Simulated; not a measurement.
# Mn3Tl3Nd3, PBE +U: a self-consistent calculation at fixed positions

Program: an electronic-structure code (development build), plane waves with its own PAW datasets. The cell is a known structure type with other elements put in, then strained and with its atoms displaced. It was generated, and needn't be a real material.

## Input

Lengths are in Å, energies in eV and positions fractional. Keys for the starting density, mixing and convergence are left out.

```yaml
crystal:
  lattice:
    - [3.737107, 6.397056, 0.051831]
    - [-3.705687, 6.378916, 0.035187]
    - [0.010186, 0.030747, 4.525882]
  atoms:
    - { symbol: Mn, position: [0.761504, 0.246649, 0.584561] }
    - { symbol: Mn, position: [0.231515, 0.981999, 0.495441] }
    - { symbol: Mn, position: [0.985144, 0.743681, 0.488154] }
    - { symbol: Tl, position: [0.073299, 0.963573, 0.895118] }
    - { symbol: Tl, position: [0.680251, 0.649318, 0.48405] }
    - { symbol: Tl, position: [0.322702, 0.342458, 0.514753] }
    - { symbol: Nd, position: [0.4761, 0.520069, 0.977907] }
    - { symbol: Nd, position: [0.574103, 0.013124, 0.976058] }
    - { symbol: Nd, position: [0.988535, 0.388154, 0.994056] }
kpoints:
  mp_grid: { grid: [3, 3, 4], shift: [0.5, 0.5, 0.5] }
magnetization:
  spin_polarized: true
scf:
  occupations: { method: gaussian, width: 0.0806 }
hamiltonian:
  pseudopotentials: { kind: paw }
  xc: pbe
  hubbard:
    projectors: all-electron-ortho-atomic
    sites:
      - { species: Mn, l: d, u: 1.99, j: 0.55 }
      - { species: Nd, l: f, u: 8.16, j: 0.48 }
basis:
  ecutwfc: 420
```

## Result

- Free energy: -68016.4318 eV per cell, -7557.3813 eV per atom (its zero depends on the PAW datasets)
- Energy extrapolated to zero smearing: -68016.4244 eV per cell
- Valence electrons: 126
- k-points at the start of the run: 18
- Spin: collinear
- Total spin moment of the cell: about 5.9 μB

Electrons near each atom are the smooth valence density's integral over a sphere (radii in Å: Mn 1.40, Tl 1.40, Nd 1.40). The spheres may overlap, only waves up to 11 Å⁻¹ are summed, and the values aren't ionic charges. The spin moments are the program's own, from other spheres that don't overlap.

| Atom | Electrons | Spin moment, μB |
|---|---|---|
| Mn 1 | 14.22 | -3.76 |
| Mn 2 | 14.37 | -3.65 |
| Mn 3 | 13.99 | 4.08 |
| Tl 4 | 11.78 | -0.03 |
| Tl 5 | 11.61 | 0.00 |
| Tl 6 | 11.57 | 0.00 |
| Nd 7 | 11.60 | 3.06 |
| Nd 8 | 11.45 | 3.06 |
| Nd 9 | 11.55 | 3.07 |

Long-wave Fourier components of the smooth valence density, as its integral over the cell times exp(-iG·r), in electrons:

| h k l | d, Å | Re | Im |
|---|---|---|---|
| 1 0 0 | 6.444 | 6.27 | 0.74 |
| 0 1 0 | 6.417 | 2.63 | -3.25 |
| 1 1 0 | 6.388 | 8.22 | -5.01 |
| 0 0 1 | 4.526 | -18.7 | 14.1 |
| 1 0 1 | 3.722 | -10.1 | 2.68 |
| 1 -1 0 | 3.721 | 6.09 | -17.9 |
| 1 1 1 | 3.717 | -0.68 | 8.51 |
| 2 1 0 | 3.704 | 2.25 | -0.91 |
| 0 1 1 | 3.704 | 5.72 | -1.22 |
| 0 1 -1 | 3.693 | -8.55 | -10.8 |
| 1 2 0 | 3.688 | 3.48 | -10.0 |
| 1 0 -1 | 3.685 | -4.58 | -1.81 |
| 1 1 -1 | 3.669 | -1.07 | -13.1 |
| 2 0 0 | 3.222 | 2.46 | -7.28 |

This state isn't known to be the ground state. An open f shell has many self-consistent states, and a run often ends in a higher one.
